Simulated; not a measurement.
# F6KYCs2, PBE: a self-consistent calculation at fixed positions

Program: an electronic-structure code (development build), plane waves with its own PAW datasets. The cell is strained, with displaced atoms. It was generated, and needn't be a real material.

## Input

Lengths are in Å, energies in eV and positions fractional. Keys for the starting density, mixing and convergence are left out.

```yaml
crystal:
  lattice:
    - [0.002766, 4.826409, 4.822538]
    - [4.827938, 0.00467, 4.820634]
    - [4.829044, 4.825611, 0.003564]
  atoms:
    - { symbol: F, position: [0.78925, 0.18906, 0.249105] }
    - { symbol: F, position: [0.196384, 0.773392, 0.251827] }
    - { symbol: F, position: [0.227601, 0.781785, 0.775344] }
    - { symbol: F, position: [0.741799, 0.248471, 0.750256] }
    - { symbol: F, position: [0.238997, 0.201453, 0.782411] }
    - { symbol: F, position: [0.76991, 0.760098, 0.287273] }
    - { symbol: K, position: [0.504381, 0.498906, 0.492929] }
    - { symbol: "Y", position: [0.991339, 0.006082, 0.005463] }
    - { symbol: Cs, position: [0.246406, 0.245284, 0.254461] }
    - { symbol: Cs, position: [0.778339, 0.761084, 0.695543] }
kpoints:
  mp_grid: { grid: [3, 3, 3], shift: [0.0, 0.0, 0.5] }
magnetization:
  spin_polarized: false
scf:
  occupations: { method: fermi_dirac }
  lower_state_search: "off"
hamiltonian:
  pseudopotentials: { kind: paw }
  xc: pbe
basis:
  ecutwfc: 420
```

## Result

- Free energy: -21594.4093 eV per cell, -2159.4409 eV per atom (its zero depends on the PAW datasets)
- Energy extrapolated to zero smearing: -21594.4093 eV per cell
- Valence electrons: 80
- k-points at the start of the run: 14
- Spin: not polarised

Electrons near each atom are the smooth valence density's integral over a sphere (radii in Å: F 0.96, K 1.40, Y 1.40, Cs 1.40). The spheres may overlap, only waves up to 11 Å⁻¹ are summed, and the values aren't ionic charges.

| Atom | Electrons |
|---|---|
| F 1 | 6.73 |
| F 2 | 6.71 |
| F 3 | 6.70 |
| F 4 | 6.68 |
| F 5 | 6.70 |
| F 6 | 6.70 |
| K 7 | 7.89 |
| Y 8 | 9.05 |
| Cs 9 | 6.68 |
| Cs 10 | 6.69 |

Long-wave Fourier components of the smooth valence density, as its integral over the cell times exp(-iG·r), in electrons:

| h k l | d, Å | Re | Im |
|---|---|---|---|
| 1 1 1 | 5.574 | 8.49 | -0.76 |
| 1 0 0 | 5.570 | 7.94 | 0.76 |
| 0 0 1 | 5.569 | -0.51 | -0.94 |
| 0 1 0 | 5.567 | 8.91 | 0.26 |
| 0 1 1 | 4.827 | 17.1 | -4.15 |
| 1 0 1 | 4.824 | 16.1 | -7.96 |
| 1 1 0 | 4.820 | 17.0 | 2.05 |
| 1 1 2 | 3.413 | 6.31 | -2.20 |
| 2 1 1 | 3.411 | 9.11 | -2.92 |
| 1 2 1 | 3.411 | 9.99 | 0.23 |
| 1 -1 0 | 3.411 | 9.28 | -3.33 |
| 1 0 -1 | 3.410 | 7.15 | -1.74 |
| 0 1 -1 | 3.408 | 7.46 | -2.74 |
| 1 2 2 | 2.912 | -1.72 | -2.05 |

This state isn't known to be the ground state.
